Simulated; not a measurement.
# Hg4Au2P4, a composed functional: a self-consistent calculation at fixed positions

Program: an electronic-structure code (development build), plane waves with its own PAW datasets. The cell is a known structure type with other elements put in, at an estimated volume, with no exact symmetry. It was generated, and needn't be a real material.

## Input

Lengths are in Å, energies in eV and positions fractional. Keys for the starting density, mixing and convergence are left out.

```yaml
crystal:
  lattice:
    - [6.11424134, 0.08440241, 0.02021916]
    - [2.96754729, -6.47384673, -0.19557025]
    - [-0.01774757, -0.17011367, -5.48984084]
  atoms:
    - { symbol: Hg, position: [0.790481, 0.401063, 0.772468] }
    - { symbol: Hg, position: [0.201178, 0.572403, 0.258631] }
    - { symbol: Hg, position: [0.411346, 0.167721, 0.749334] }
    - { symbol: Hg, position: [0.582666, 0.856191, 0.241306] }
    - { symbol: Au, position: [0.971329, 0.010646, 0.995125] }
    - { symbol: Au, position: [0.991399, 0.977767, 0.509344] }
    - { symbol: P, position: [0.281784, 0.782427, 0.751297] }
    - { symbol: P, position: [0.698065, 0.218024, 0.276213] }
    - { symbol: P, position: [0.06657, 0.195087, 0.259759] }
    - { symbol: P, position: [0.933465, 0.795665, 0.730003] }
kpoints:
  mp_grid: { grid: [3, 3, 4], shift: [0.5, 0.0, 0.5] }
magnetization:
  spin_polarized: false
scf:
  occupations: { method: cold, width: 0.0973 }
  lower_state_search: "off"
hamiltonian:
  pseudopotentials: { kind: paw }
  xc: { exchange: pbe, correlation: pbe }
basis:
  ecutwfc: 420
```

## Result

- Free energy: -84565.6031 eV per cell, -8456.5603 eV per atom (its zero depends on the PAW datasets)
- Energy extrapolated to zero smearing: -84565.6012 eV per cell
- Valence electrons: 138
- k-points at the start of the run: 18
- Spin: not polarised

Electrons near each atom are the smooth valence density's integral over a sphere (radii in Å: Hg 1.40, Au 1.40, P 1.39). The spheres may overlap, only waves up to 11 Å⁻¹ are summed, and the values aren't ionic charges.

| Atom | Electrons |
|---|---|
| Hg 1 | 18.52 |
| Hg 2 | 18.50 |
| Hg 3 | 18.51 |
| Hg 4 | 18.52 |
| Au 5 | 18.47 |
| Au 6 | 19.17 |
| P 7 | 5.08 |
| P 8 | 4.89 |
| P 9 | 5.11 |
| P 10 | 6.39 |

Long-wave Fourier components of the smooth valence density, as its integral over the cell times exp(-iG·r), in electrons:

| h k l | d, Å | Re | Im |
|---|---|---|---|
| 0 1 0 | 6.505 | 27.0 | -2.74 |
| 1 0 0 | 5.591 | 17.0 | 3.35 |
| 0 0 1 | 5.482 | 1.15 | 1.37 |
| 1 1 0 | 5.475 | 15.4 | 8.00 |
| 0 1 1 | 4.327 | 29.6 | -2.97 |
| 0 1 -1 | 4.069 | -30.4 | -4.20 |
| 1 0 -1 | 3.978 | 9.54 | 3.45 |
| 1 1 1 | 3.916 | 12.5 | 0.49 |
| 1 0 1 | 3.854 | -11.1 | 5.49 |
| 1 1 -1 | 3.833 | -12.7 | -9.57 |
| 1 -1 0 | 3.583 | 2.39 | 2.74 |
| 1 2 0 | 3.492 | -0.01 | 1.54 |
| 0 2 0 | 3.252 | 19.7 | 5.21 |
| 1 -1 -1 | 3.077 | -46.6 | 0.75 |

This state isn't known to be the ground state.
